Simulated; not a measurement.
# S4Sb4Br4, a composed functional: a self-consistent calculation at fixed positions

Program: an electronic-structure code (development build), plane waves with its own PAW datasets. The cell is a known structure type with other elements put in, then strained and with its atoms displaced. It was generated, and needn't be a real material.

## Input

Lengths are in Å, energies in eV and positions fractional. Keys for the starting density, mixing and convergence are left out.

```yaml
crystal:
  lattice:
    - [8.203443, -0.013749, 0.006885]
    - [-0.016347, 9.756395, 0.011436]
    - [0.003313, 0.004628, 3.94241]
  atoms:
    - { symbol: S, position: [0.837046, 0.045852, 0.272025] }
    - { symbol: S, position: [0.158589, 0.956646, 0.759484] }
    - { symbol: S, position: [0.348147, 0.445536, 0.26322] }
    - { symbol: S, position: [0.657524, 0.539164, 0.752428] }
    - { symbol: Sb, position: [0.125455, 0.120773, 0.261785] }
    - { symbol: Sb, position: [0.888009, 0.880856, 0.742505] }
    - { symbol: Sb, position: [0.615777, 0.382764, 0.242087] }
    - { symbol: Sb, position: [0.388101, 0.62414, 0.747584] }
    - { symbol: Br, position: [0.514531, 0.829186, 0.258618] }
    - { symbol: Br, position: [0.494316, 0.168199, 0.751094] }
    - { symbol: Br, position: [0.997337, 0.667891, 0.227603] }
    - { symbol: Br, position: [0.997826, 0.332933, 0.760818] }
kpoints:
  mp_grid: { grid: [3, 2, 5], shift: [0.5, 0.5, 0.0] }
magnetization:
  spin_polarized: false
scf:
  occupations: { method: fermi_dirac }
  lower_state_search: "off"
hamiltonian:
  pseudopotentials: { kind: paw }
  xc: { exchange: { pbe: 0.32, slater: 0.68 }, correlation: vwn5 }
basis:
  ecutwfc: 420
```

## Result

- Free energy: -40098.1516 eV per cell, -3341.5126 eV per atom (its zero depends on the PAW datasets)
- Energy extrapolated to zero smearing: -40098.1515 eV per cell
- Valence electrons: 112
- k-points at the start of the run: 15
- Spin: not polarised

Electrons near each atom are the smooth valence density's integral over a sphere (radii in Å: S 1.32, Sb 1.40, Br 1.40). The spheres may overlap, only waves up to 11 Å⁻¹ are summed, and the values aren't ionic charges.

| Atom | Electrons |
|---|---|
| S 1 | 5.36 |
| S 2 | 5.45 |
| S 3 | 5.43 |
| S 4 | 5.47 |
| Sb 5 | 12.97 |
| Sb 6 | 13.07 |
| Sb 7 | 13.14 |
| Sb 8 | 12.99 |
| Br 9 | 6.01 |
| Br 10 | 6.01 |
| Br 11 | 6.02 |
| Br 12 | 6.01 |

Long-wave Fourier components of the smooth valence density, as its integral over the cell times exp(-iG·r), in electrons:

| h k l | d, Å | Re | Im |
|---|---|---|---|
| 0 1 0 | 9.756 | -0.01 | -0.21 |
| 1 0 0 | 8.203 | -0.86 | 0.16 |
| 1 -1 0 | 6.289 | 27.9 | -1.31 |
| 1 1 0 | 6.269 | 25.8 | -0.71 |
| 0 2 0 | 4.878 | 6.76 | 0.47 |
| 1 -2 0 | 4.199 | 22.6 | 0.38 |
| 1 2 0 | 4.187 | -22.2 | 1.43 |
| 2 0 0 | 4.102 | 16.0 | -0.39 |
| 0 0 1 | 3.942 | -0.77 | 0.12 |
| 2 -1 0 | 3.786 | 22.1 | -1.71 |
| 2 1 0 | 3.777 | -25.1 | 1.61 |
| 0 1 1 | 3.658 | -19.8 | 0.46 |
| 0 1 -1 | 3.652 | 16.5 | -0.26 |
| 1 0 1 | 3.556 | 0.01 | 0.95 |

This state isn't known to be the ground state.
